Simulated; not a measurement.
# Ni2Se2Tl, B3LYP: a self-consistent calculation at fixed positions

Program: an electronic-structure code (development build), plane waves with its own PAW datasets. The cell is a crystal's, with a point defect. It was generated, and needn't be a real material.

## Input

Lengths are in Å, energies in eV and positions fractional. Keys for the starting density, mixing and convergence are left out.

```yaml
crystal:
  lattice:
    - [0.023649, 4.051345, -0.117616]
    - [3.962199, 0.023649, -0.054467]
    - [2.086874, 2.240374, -6.705536]
  atoms:
    - { symbol: Ni, position: [0.356182, 0.341862, 0.293343] }
    - { symbol: Se, position: [0.606761, 0.654926, 0.698574] }
    - { symbol: Tl, position: [0.977888, 0.003626, 0.990165] }
    - { symbol: Ni, position: [0.779558, 0.247018, 0.505509] }
    - { symbol: Se, position: [0.285905, 0.736632, 0.494251] }
kpoints:
  mp_grid: { grid: [3, 3, 2], shift: [0, 0, 0] }
magnetization:
  spin_polarized: false
scf:
  occupations: { method: methfessel_paxton, width: 0.0242 }
hamiltonian:
  pseudopotentials: { kind: paw }
  xc: b3lyp
basis:
  ecutwfc: 420
```

## Result

The hybrid ran on the mesh above. Its free energy and density were then corrected to a 5×5×3 mesh, by adding the change that a BLYP run showed between the two meshes.

- Free energy: -34106.1592 eV per cell, -6821.2318 eV per atom (its zero depends on the PAW datasets)
- Valence electrons: 81
- k-points at the start of the run: 10
- Spin: not polarised

Electrons near each atom are the smooth valence density's integral over a sphere (radii in Å: Ni 1.38, Se 1.40, Tl 1.40). The spheres may overlap, only waves up to 11 Å⁻¹ are summed, and the values aren't ionic charges.

| Atom | Electrons |
|---|---|
| Ni 1 | 17.58 |
| Se 2 | 15.26 |
| Tl 3 | 11.17 |
| Ni 4 | 17.71 |
| Se 5 | 15.18 |

Long-wave Fourier components of the smooth valence density, as the integral over the cell of the density times exp(-iG·r), in electrons:

| h k l | d, Å | Re | Im |
|---|---|---|---|
| 0 0 1 | 6.609 | -29.5 | -1.75 |
| 1 0 1 | 3.934 | -5.64 | -0.35 |
| 0 1 1 | 3.823 | -7.19 | 4.70 |
| 1 0 0 | 3.806 | -10.5 | -0.16 |
| 0 1 0 | 3.766 | -7.37 | -5.47 |
| 0 0 2 | 3.304 | 11.8 | 1.33 |
| 1 0 2 | 3.072 | 32.8 | 8.86 |
| 0 1 2 | 2.987 | 27.1 | 0.11 |
| 0 1 -1 | 2.906 | 29.6 | 1.20 |
| 1 0 -1 | 2.896 | 28.6 | -1.95 |
| 1 1 1 | 2.845 | 6.38 | 8.28 |
| 1 -1 0 | 2.816 | 6.56 | 8.84 |
| 1 1 2 | 2.674 | 20.1 | -6.41 |
| 1 -1 1 | 2.611 | 17.2 | -8.29 |

This state isn't known to be the ground state. Spin polarisation was switched off, and a magnetic state may lie much lower.
